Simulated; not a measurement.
# BiRb2NaTe6, a composed functional: a self-consistent calculation at fixed positions

Program: an electronic-structure code (development build), plane waves with its own PAW datasets. The cell is a known structure type with other elements put in, then strained and with its atoms displaced. It was generated, and needn't be a real material.

## Input

Lengths are in Å, energies in eV and positions fractional. Keys for the starting density, mixing and convergence are left out.

```yaml
crystal:
  lattice:
    - [0.001204, 5.325868, 5.298897]
    - [5.269782, 0.045572, 5.254529]
    - [5.305947, 5.317665, 0.009406]
  atoms:
    - { symbol: Bi, position: [0.972069, 0.998689, 0.988973] }
    - { symbol: Rb, position: [0.262544, 0.245394, 0.227163] }
    - { symbol: Rb, position: [0.708241, 0.760559, 0.761019] }
    - { symbol: Na, position: [0.507118, 0.490122, 0.50089] }
    - { symbol: Te, position: [0.759257, 0.187382, 0.272904] }
    - { symbol: Te, position: [0.255343, 0.738941, 0.274809] }
    - { symbol: Te, position: [0.238163, 0.786079, 0.782177] }
    - { symbol: Te, position: [0.763111, 0.260095, 0.764752] }
    - { symbol: Te, position: [0.216991, 0.222964, 0.781112] }
    - { symbol: Te, position: [0.807223, 0.725903, 0.270666] }
kpoints:
  mp_grid: { grid: [2, 2, 2], shift: [0, 0, 0] }
magnetization:
  spin_polarized: false
scf:
  occupations: { method: fermi_dirac }
hamiltonian:
  pseudopotentials: { kind: paw }
  xc: { exchange: pbe, correlation: pbe, exx: { coeff: 0.306 } }
basis:
  ecutwfc: 420
```

## Result

The hybrid ran on the mesh above. Its free energy and density were then corrected to a 3×3×3 mesh, by adding the change that a PBE run showed between the two meshes.

- Free energy: -62320.8144 eV per cell, -6232.0814 eV per atom (its zero depends on the PAW datasets)
- Valence electrons: 138
- k-points at the start of the run: 8
- Spin: not polarised

Electrons near each atom are the smooth valence density's integral over a sphere (radii in Å: Bi 1.40, Rb 1.40, Na 1.40, Te 1.40). The spheres may overlap, only waves up to 11 Å⁻¹ are summed, and the values aren't ionic charges.

| Atom | Electrons |
|---|---|
| Bi 1 | 14.03 |
| Rb 2 | 7.48 |
| Rb 3 | 7.50 |
| Na 4 | 8.62 |
| Te 5 | 14.24 |
| Te 6 | 14.09 |
| Te 7 | 14.52 |
| Te 8 | 14.51 |
| Te 9 | 14.27 |
| Te 10 | 14.38 |

Long-wave Fourier components of the smooth valence density, as its integral over the cell times exp(-iG·r), in electrons:

| h k l | d, Å | Re | Im |
|---|---|---|---|
| 1 1 1 | 6.125 | 20.3 | 1.61 |
| 1 0 0 | 6.124 | 11.9 | 1.70 |
| 0 0 1 | 6.111 | 6.61 | 0.80 |
| 0 1 0 | 6.055 | 11.8 | 0.30 |
| 1 0 1 | 5.299 | 30.8 | -4.85 |
| 0 1 1 | 5.287 | 34.1 | 0.11 |
| 1 1 0 | 5.272 | 32.7 | 0.05 |
| 2 1 1 | 3.756 | 7.36 | 12.5 |
| 1 1 2 | 3.756 | 5.93 | 11.5 |
| 1 0 -1 | 3.746 | 6.12 | -3.05 |
| 1 -1 0 | 3.729 | 4.63 | -0.12 |
| 1 2 1 | 3.721 | 8.64 | -1.66 |
| 0 1 -1 | 3.718 | 4.63 | -5.20 |
| 2 1 2 | 3.206 | 12.6 | 0.21 |

This state isn't known to be the ground state.
